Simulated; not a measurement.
# GdSn3, PBE: a self-consistent calculation at fixed positions

Program: an electronic-structure code (development build), plane waves with its own PAW datasets. The cell is a known structure type with other elements put in, at an estimated volume. It was generated, and needn't be a real material.

## Input

Lengths are in Å, energies in eV and positions fractional. Keys for the starting density, mixing and convergence are left out.

```yaml
crystal:
  lattice:
    - [4.675671, 0.0, 0.0]
    - [0.0, 4.675671, 0.0]
    - [0.0, 0.0, 4.675671]
  atoms:
    - { symbol: Gd, position: [0.0, 0.0, 0.0] }
    - { symbol: Sn, position: [0.0, 0.5, 0.5] }
    - { symbol: Sn, position: [0.5, 0.0, 0.5] }
    - { symbol: Sn, position: [0.5, 0.5, 0.0] }
kpoints:
  mp_grid: { grid: [4, 4, 4], shift: [0.5, 0.5, 0.5] }
magnetization:
  spin_polarized: false
scf:
  occupations: { method: fermi_dirac }
  lower_state_search: "off"
hamiltonian:
  pseudopotentials: { kind: paw }
  xc: pbe
basis:
  ecutwfc: 420
```

## Result

- Free energy: -27400.1524 eV per cell, -6850.0381 eV per atom (its zero depends on the PAW datasets)
- Energy extrapolated to zero smearing: -27399.7500 eV per cell
- Valence electrons: 60
- k-points at the start of the run: 4
- Spin: not polarised

Electrons near each atom are the smooth valence density's integral over a sphere (radii in Å: Gd 1.40, Sn 1.40). The spheres may overlap, only waves up to 11 Å⁻¹ are summed, and the values aren't ionic charges.

| Atom | Electrons |
|---|---|
| Gd 1 | 15.90 |
| Sn 2 | 12.23 |
| Sn 3 | 12.23 |
| Sn 4 | 12.23 |

Long-wave Fourier components of the smooth valence density, as its integral over the cell times exp(-iG·r), in electrons:

| h k l | d, Å | Re | Im |
|---|---|---|---|
| 0 0 1 | 4.676 | 3.12 | 0.00 |
| 0 1 0 | 4.676 | 3.12 | 0.00 |
| 1 0 0 | 4.676 | 3.12 | 0.00 |
| 0 1 1 | 3.306 | 2.50 | 0.00 |
| 0 1 -1 | 3.306 | 2.50 | 0.00 |
| 1 0 1 | 3.306 | 2.50 | 0.00 |
| 1 0 -1 | 3.306 | 2.50 | 0.00 |
| 1 1 0 | 3.306 | 2.50 | 0.00 |
| 1 -1 0 | 3.306 | 2.50 | 0.00 |
| 1 1 1 | 2.700 | 31.7 | 0.00 |
| 1 1 -1 | 2.700 | 31.7 | 0.00 |
| 1 -1 1 | 2.700 | 31.7 | 0.00 |
| 1 -1 -1 | 2.700 | 31.7 | 0.00 |
| 0 0 2 | 2.338 | 27.1 | 0.00 |

This state isn't known to be the ground state.
